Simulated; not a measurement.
# Na2PtS2, PBE: a self-consistent calculation at fixed positions

Program: an electronic-structure code (development build), plane waves with its own PAW datasets. The cell is a known structure type with other elements put in, then strained and with its atoms displaced. It was generated, and needn't be a real material.

## Input

Lengths are in Å, energies in eV and positions fractional. Keys for the starting density, mixing and convergence are left out.

```yaml
crystal:
  lattice:
    - [-0.005343, -0.025624, 3.355396]
    - [4.072168, -3.05951, 1.695992]
    - [4.224872, 3.254534, -1.709937]
  atoms:
    - { symbol: Na, position: [0.515451, 0.683141, 0.694351] }
    - { symbol: Na, position: [0.514635, 0.301316, 0.309332] }
    - { symbol: Pt, position: [0.01363, 0.994781, 0.013044] }
    - { symbol: S, position: [0.739549, 0.773396, 0.218855] }
    - { symbol: S, position: [0.269429, 0.222178, 0.7825] }
kpoints:
  mp_grid: { grid: [6, 4, 4], shift: [0.5, 0.0, 0.5] }
magnetization:
  spin_polarized: false
scf:
  occupations: { method: fermi_dirac }
  lower_state_search: "off"
hamiltonian:
  pseudopotentials: { kind: paw }
  xc: pbe
basis:
  ecutwfc: 420
```

## Result

- Free energy: -17302.9239 eV per cell, -3460.5848 eV per atom (its zero depends on the PAW datasets)
- Energy extrapolated to zero smearing: -17302.9235 eV per cell
- Valence electrons: 48
- k-points at the start of the run: 48
- Spin: not polarised

Electrons near each atom are the smooth valence density's integral over a sphere (radii in Å: Na 1.40, Pt 1.40, S 1.32). The spheres may overlap, only waves up to 11 Å⁻¹ are summed, and the values aren't ionic charges.

| Atom | Electrons |
|---|---|
| Na 1 | 8.33 |
| Na 2 | 8.34 |
| Pt 3 | 17.83 |
| S 4 | 5.96 |
| S 5 | 5.81 |

Long-wave Fourier components of the smooth valence density, as the integral over the cell of the density times exp(-iG·r), in electrons:

| h k l | d, Å | Re | Im |
|---|---|---|---|
| 0 0 1 | 5.124 | 11.2 | -1.17 |
| 0 1 0 | 4.898 | 10.5 | 0.22 |
| 0 1 1 | 4.145 | 10.4 | -1.02 |
| 0 1 -1 | 3.141 | 19.3 | 2.02 |
| 1 0 -1 | 3.113 | 10.3 | -0.29 |
| 1 1 0 | 3.107 | 10.3 | -0.74 |
| 1 1 -1 | 2.979 | -3.70 | 0.79 |
| 1 0 0 | 2.941 | -2.79 | 0.34 |
| 0 1 2 | 2.574 | 20.9 | -0.91 |
| 0 0 2 | 2.562 | -3.76 | -1.26 |
| 0 2 1 | 2.487 | 20.0 | 0.83 |
| 0 2 0 | 2.449 | -3.40 | -0.39 |
| 1 0 -2 | 2.448 | 16.8 | 0.05 |
| 1 1 1 | 2.421 | 17.1 | -1.66 |

This state isn't known to be the ground state.
